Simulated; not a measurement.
# S8CuFeCr4, PBE: a self-consistent calculation at fixed positions

Program: an electronic-structure code (development build), plane waves with its own PAW datasets. The cell is strained, with displaced atoms. It was generated, and needn't be a real material.

## Input

Lengths are in Å, energies in eV and positions fractional. Keys for the starting density, mixing and convergence are left out.

```yaml
crystal:
  lattice:
    - [0.041374, 5.219148, 5.170375]
    - [4.828454, 0.136162, 5.075586]
    - [4.89117, 5.187075, 0.073447]
  atoms:
    - { symbol: S, position: [0.6189, 0.638186, 0.591527] }
    - { symbol: S, position: [0.147242, 0.639448, 0.599667] }
    - { symbol: S, position: [0.62102, 0.581135, 0.159918] }
    - { symbol: S, position: [0.593405, 0.170495, 0.596198] }
    - { symbol: S, position: [0.116714, 0.127918, 0.134273] }
    - { symbol: S, position: [0.624762, 0.127434, 0.142219] }
    - { symbol: S, position: [0.158296, 0.10689, 0.600354] }
    - { symbol: S, position: [0.120281, 0.61736, 0.132136] }
    - { symbol: Cu, position: [0.763972, 0.729191, 0.754346] }
    - { symbol: Fe, position: [0.012458, 0.983202, 0.048015] }
    - { symbol: Cr, position: [0.351308, 0.376051, 0.397218] }
    - { symbol: Cr, position: [0.862621, 0.403955, 0.371029] }
    - { symbol: Cr, position: [0.385997, 0.387071, 0.854016] }
    - { symbol: Cr, position: [0.372083, 0.8697, 0.371136] }
kpoints:
  mp_grid: { grid: [3, 3, 3], shift: [0.0, 0.5, 0.0] }
magnetization:
  spin_polarized: false
scf:
  occupations: { method: fermi_dirac }
  lower_state_search: "off"
hamiltonian:
  pseudopotentials: { kind: paw }
  xc: pbe
basis:
  ecutwfc: 420
```

## Result

- Free energy: -31835.9775 eV per cell, -2273.9984 eV per atom (its zero depends on the PAW datasets)
- Energy extrapolated to zero smearing: -31835.6223 eV per cell
- Valence electrons: 139
- k-points at the start of the run: 14
- Spin: not polarised

Electrons near each atom are the smooth valence density's integral over a sphere (radii in Å: S 1.32, Cu 1.40, Fe 1.40, Cr 1.40). The spheres may overlap, only waves up to 11 Å⁻¹ are summed, and the values aren't ionic charges.

| Atom | Electrons |
|---|---|
| S 1 | 5.45 |
| S 2 | 5.48 |
| S 3 | 5.39 |
| S 4 | 5.39 |
| S 5 | 5.57 |
| S 6 | 5.29 |
| S 7 | 5.34 |
| S 8 | 5.49 |
| Cu 9 | 18.51 |
| Fe 10 | 16.16 |
| Cr 11 | 13.57 |
| Cr 12 | 13.42 |
| Cr 13 | 13.16 |
| Cr 14 | 13.47 |

Long-wave Fourier components of the smooth valence density, as its integral over the cell times exp(-iG·r), in electrons:

| h k l | d, Å | Re | Im |
|---|---|---|---|
| 1 1 1 | 5.884 | -3.28 | -3.74 |
| 1 0 0 | 5.819 | -3.09 | -2.91 |
| 0 0 1 | 5.778 | -8.81 | -6.19 |
| 0 1 0 | 5.680 | -8.87 | 3.05 |
| 1 0 1 | 5.132 | 1.63 | -2.78 |
| 1 1 0 | 5.084 | -1.65 | -0.43 |
| 0 1 1 | 4.838 | 0.68 | -4.73 |
| 2 1 1 | 3.673 | 27.4 | -5.55 |
| 1 1 2 | 3.558 | 26.1 | -7.15 |
| 0 1 -1 | 3.554 | 27.1 | 7.11 |
| 1 0 -1 | 3.513 | 27.6 | 7.31 |
| 1 2 1 | 3.497 | 26.8 | -3.53 |
| 1 -1 0 | 3.484 | 27.4 | -9.06 |
| 2 1 2 | 3.120 | 24.6 | 20.9 |

This state isn't known to be the ground state.
